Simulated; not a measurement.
# Ti2Co4O8, PBE +U: a self-consistent calculation at fixed positions

Program: an electronic-structure code (development build), plane waves with its own PAW datasets. The cell is a known structure type with other elements put in, at an estimated volume. It was generated, and needn't be a real material.

## Input

Lengths are in Å, energies in eV and positions fractional. Keys for the starting density, mixing and convergence are left out.

```yaml
crystal:
  lattice:
    - [0.0, 4.1714923, 4.1714923]
    - [4.1714923, 0.0, 4.1714923]
    - [4.1714923, 4.1714923, 0.0]
  atoms:
    - { symbol: Ti, position: [0.125, 0.125, 0.125] }
    - { symbol: Ti, position: [0.875, 0.875, 0.875] }
    - { symbol: Co, position: [0.5, 0.5, 0.5] }
    - { symbol: Co, position: [0.0, 0.5, 0.5] }
    - { symbol: Co, position: [0.5, 0.5, 0.0] }
    - { symbol: Co, position: [0.5, 0.0, 0.5] }
    - { symbol: O, position: [0.2666, 0.2666, 0.2666] }
    - { symbol: O, position: [0.2998, 0.7334, 0.7334] }
    - { symbol: O, position: [0.2666, 0.2666, 0.7002] }
    - { symbol: O, position: [0.7334, 0.2998, 0.7334] }
    - { symbol: O, position: [0.7002, 0.2666, 0.2666] }
    - { symbol: O, position: [0.7334, 0.7334, 0.7334] }
    - { symbol: O, position: [0.2666, 0.7002, 0.2666] }
    - { symbol: O, position: [0.7334, 0.7334, 0.2998] }
kpoints:
  mp_grid: { grid: [4, 4, 4], shift: [0.0, 0.0, 0.0] }
magnetization:
  spin_polarized: true
scf:
  occupations: { method: tetrahedron }
hamiltonian:
  pseudopotentials: { kind: paw }
  xc: pbe
  hubbard:
    projectors: all-electron-ortho-atomic
    sites:
      - { species: Co, l: d, u_eff: 6.43 }
      - { species: Ti, l: d, u_eff: 1.83 }
basis:
  ecutwfc: 420
```

## Result

- Free energy: -30032.3683 eV per cell, -2145.1692 eV per atom (its zero depends on the PAW datasets)
- Valence electrons: 140
- k-points at the start of the run: 36 (the crystal's symmetry wasn't imposed)
- Spin: collinear
- Total spin moment of the cell: about 12.0 μB

Electrons near each atom are the smooth valence density's integral over a sphere (radii in Å: Ti 1.40, Co 1.39, O 0.95). The spheres may overlap, only waves up to 11 Å⁻¹ are summed, and the values aren't ionic charges. The spin moments are the program's own, from other spheres that don't overlap.

| Atom | Electrons | Spin moment, μB |
|---|---|---|
| Ti 1 | 10.89 | 0.35 |
| Ti 2 | 10.89 | 0.35 |
| Co 3 | 17.41 | 2.47 |
| Co 4 | 17.41 | 2.47 |
| Co 5 | 17.41 | 2.47 |
| Co 6 | 17.41 | 2.47 |
| O 7 | 5.77 | 0.02 |
| O 8 | 5.76 | 0.00 |
| O 9 | 5.77 | 0.01 |
| O 10 | 5.77 | 0.02 |
| O 11 | 5.76 | 0.00 |
| O 12 | 5.77 | 0.02 |
| O 13 | 5.77 | 0.02 |
| O 14 | 5.77 | 0.01 |

Long-wave Fourier components of the smooth valence density, as its integral over the cell times exp(-iG·r), in electrons:

| h k l | d, Å | Re | Im |
|---|---|---|---|
| 0 0 1 | 4.817 | -23.0 | 0.00 |
| 0 1 0 | 4.817 | -23.0 | 0.00 |
| 1 0 0 | 4.817 | -23.0 | 0.00 |
| 1 1 1 | 4.817 | 23.0 | 0.00 |
| 1 0 1 | 4.171 | 0.03 | 0.00 |
| 0 1 -1 | 2.950 | 15.6 | 0.00 |
| 1 0 -1 | 2.950 | 15.5 | 0.00 |
| 1 1 2 | 2.950 | -15.6 | 0.00 |
| 1 2 1 | 2.950 | -15.5 | 0.00 |
| 1 -1 0 | 2.950 | 15.6 | 0.00 |
| 2 1 1 | 2.950 | -15.6 | 0.00 |
| 1 1 -1 | 2.515 | 29.8 | 0.00 |
| 1 2 0 | 2.515 | -29.6 | 0.00 |
| 2 1 0 | 2.515 | -29.8 | 0.00 |

This state isn't known to be the ground state.
